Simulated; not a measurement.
# F6AuCs3, a composed functional: a self-consistent calculation at fixed positions

Program: an electronic-structure code (development build), plane waves with its own PAW datasets. The cell is a known structure type with other elements put in, at an estimated volume. It was generated, and needn't be a real material.

## Input

Lengths are in Å, energies in eV and positions fractional. Keys for the starting density, mixing and convergence are left out.

```yaml
crystal:
  lattice:
    - [0.0, 6.724403, 0.0]
    - [6.724403, 0.0, 0.0]
    - [3.362202, 3.362202, -4.773435]
  atoms:
    - { symbol: F, position: [0.0, 0.29, 0.0] }
    - { symbol: F, position: [0.29, 0.0, 0.0] }
    - { symbol: F, position: [0.0, 0.71, 0.0] }
    - { symbol: F, position: [0.71, 0.0, 0.0] }
    - { symbol: Au, position: [0.0, 0.0, 0.0] }
    - { symbol: F, position: [0.21, 0.21, 0.58] }
    - { symbol: F, position: [0.79, 0.79, 0.42] }
    - { symbol: Cs, position: [0.5, 0.5, 0.0] }
    - { symbol: Cs, position: [0.75, 0.25, 0.5] }
    - { symbol: Cs, position: [0.25, 0.75, 0.5] }
kpoints:
  mp_grid: { grid: [4, 4, 4], shift: [0.0, 0.0, 0.0] }
magnetization:
  spin_polarized: false
scf:
  occupations: { method: fermi_dirac }
  lower_state_search: "off"
hamiltonian:
  pseudopotentials: { kind: paw }
  xc:
    exchange: { pbe: { weight: 1.0, kappa: 0.885, mu: 0.2594 } }
    correlation: lyp
basis:
  ecutwfc: 420
```

## Result

- Free energy: -35201.7242 eV per cell, -3520.1724 eV per atom (its zero depends on the PAW datasets)
- Energy extrapolated to zero smearing: -35201.6218 eV per cell
- Valence electrons: 88
- k-points at the start of the run: 13
- Spin: not polarised

Electrons near each atom are the smooth valence density's integral over a sphere (radii in Å: F 0.96, Au 1.40, Cs 1.40). The spheres may overlap, only waves up to 11 Å⁻¹ are summed, and the values aren't ionic charges.

| Atom | Electrons |
|---|---|
| F 1 | 6.74 |
| F 2 | 6.74 |
| F 3 | 6.74 |
| F 4 | 6.74 |
| Au 5 | 18.54 |
| F 6 | 6.73 |
| F 7 | 6.73 |
| Cs 8 | 6.68 |
| Cs 9 | 6.71 |
| Cs 10 | 6.71 |

Long-wave Fourier components of the smooth valence density, as its integral over the cell times exp(-iG·r), in electrons:

| h k l | d, Å | Re | Im |
|---|---|---|---|
| 0 1 0 | 5.498 | 23.1 | 0.00 |
| 0 1 1 | 5.498 | 23.1 | 0.00 |
| 1 0 0 | 5.498 | 23.1 | 0.00 |
| 1 0 1 | 5.498 | 23.1 | 0.00 |
| 0 0 1 | 4.773 | 24.0 | 0.00 |
| 1 1 1 | 4.755 | 16.0 | 0.00 |
| 1 -1 0 | 4.755 | 16.0 | 0.00 |
| 1 1 0 | 3.369 | 7.57 | 0.00 |
| 1 1 2 | 3.369 | 7.57 | 0.00 |
| 1 -1 1 | 3.369 | 7.57 | 0.00 |
| 1 -1 -1 | 3.369 | 7.57 | 0.00 |
| 0 2 1 | 3.362 | 36.9 | 0.00 |
| 2 0 1 | 3.362 | 36.9 | 0.00 |
| 0 1 2 | 2.876 | 9.06 | 0.00 |

This state isn't known to be the ground state.
